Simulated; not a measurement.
# Na4O8Co2Ge2, r2SCAN: a self-consistent calculation at fixed positions

Program: an electronic-structure code (development build), plane waves with its own PAW datasets. The cell is strained, with displaced atoms. It was generated, and needn't be a real material.

## Input

Lengths are in Å, energies in eV and positions fractional. Keys for the starting density, mixing and convergence are left out.

```yaml
crystal:
  lattice:
    - [5.496959, -0.015425, -0.020125]
    - [-0.021834, 7.430197, -0.039274]
    - [-0.021176, -0.030676, 5.788735]
  atoms:
    - { symbol: Na, position: [0.479905, 0.246902, 0.315908] }
    - { symbol: Na, position: [0.950432, 0.814522, 0.684348] }
    - { symbol: O, position: [0.940905, 0.244728, 0.388256] }
    - { symbol: O, position: [0.411935, 0.72724, 0.60096] }
    - { symbol: O, position: [0.410201, 0.558121, 0.133862] }
    - { symbol: O, position: [0.974343, 0.056073, 0.847837] }
    - { symbol: O, position: [0.335262, 0.938691, 0.200751] }
    - { symbol: O, position: [0.875611, 0.43168, 0.814438] }
    - { symbol: Na, position: [0.988108, 0.484213, 0.195976] }
    - { symbol: Na, position: [0.480401, 0.001188, 0.84881] }
    - { symbol: Co, position: [0.996595, 0.013406, 0.221746] }
    - { symbol: Co, position: [0.510529, 0.484718, 0.820095] }
    - { symbol: O, position: [0.860587, 0.765213, 0.261782] }
    - { symbol: O, position: [0.356554, 0.299758, 0.736848] }
    - { symbol: Ge, position: [0.005767, 0.26902, 0.639016] }
    - { symbol: Ge, position: [0.467014, 0.750846, 0.294273] }
kpoints:
  mp_grid: { grid: [4, 3, 3], shift: [0.0, 0.0, 0.0] }
magnetization:
  spin_polarized: false
scf:
  occupations: { method: fermi_dirac, width: 0.0252 }
  lower_state_search: "off"
hamiltonian:
  pseudopotentials: { kind: paw }
  xc: r2scan
basis:
  ecutwfc: 500
```

## Result

- Free energy: -29368.3605 eV per cell, -1835.5225 eV per atom (its zero depends on the PAW datasets)
- Energy extrapolated to zero smearing: -29368.3375 eV per cell
- Valence electrons: 146
- k-points at the start of the run: 19
- Spin: not polarised

Electrons near each atom are the smooth valence density's integral over a sphere (radii in Å: Na 1.40, O 0.95, Co 1.39, Ge 1.40). The spheres may overlap, only waves up to 11 Å⁻¹ are summed, and the values aren't ionic charges.

| Atom | Electrons |
|---|---|
| Na 1 | 8.22 |
| Na 2 | 8.43 |
| O 3 | 6.04 |
| O 4 | 5.64 |
| O 5 | 5.77 |
| O 6 | 5.61 |
| O 7 | 5.84 |
| O 8 | 5.74 |
| Na 9 | 8.48 |
| Na 10 | 8.31 |
| Co 11 | 16.57 |
| Co 12 | 17.10 |
| O 13 | 5.57 |
| O 14 | 5.76 |
| Ge 15 | 15.19 |
| Ge 16 | 14.59 |

Long-wave Fourier components of the smooth valence density, as the integral over the cell of the density times exp(-iG·r), in electrons:

| h k l | d, Å | Re | Im |
|---|---|---|---|
| 0 1 0 | 7.430 | 0.35 | -4.14 |
| 0 0 1 | 5.788 | 0.36 | -4.61 |
| 1 0 0 | 5.497 | 2.68 | -4.56 |
| 0 1 -1 | 4.590 | -18.9 | 19.5 |
| 0 1 1 | 4.543 | 14.1 | -13.7 |
| 1 -1 0 | 4.431 | 20.2 | 14.3 |
| 1 1 0 | 4.407 | 20.7 | -20.9 |
| 1 0 -1 | 4.001 | -5.01 | 6.52 |
| 1 0 1 | 3.971 | -12.0 | -6.65 |
| 0 2 0 | 3.715 | 4.00 | 12.1 |
| 1 1 -1 | 3.527 | 7.65 | 6.45 |
| 1 -1 1 | 3.519 | 7.49 | -3.96 |
| 1 -1 -1 | 3.518 | 0.58 | -15.9 |
| 1 1 1 | 3.486 | -0.01 | 4.57 |

This state isn't known to be the ground state. Spin polarisation was switched off, and a magnetic state may lie much lower.
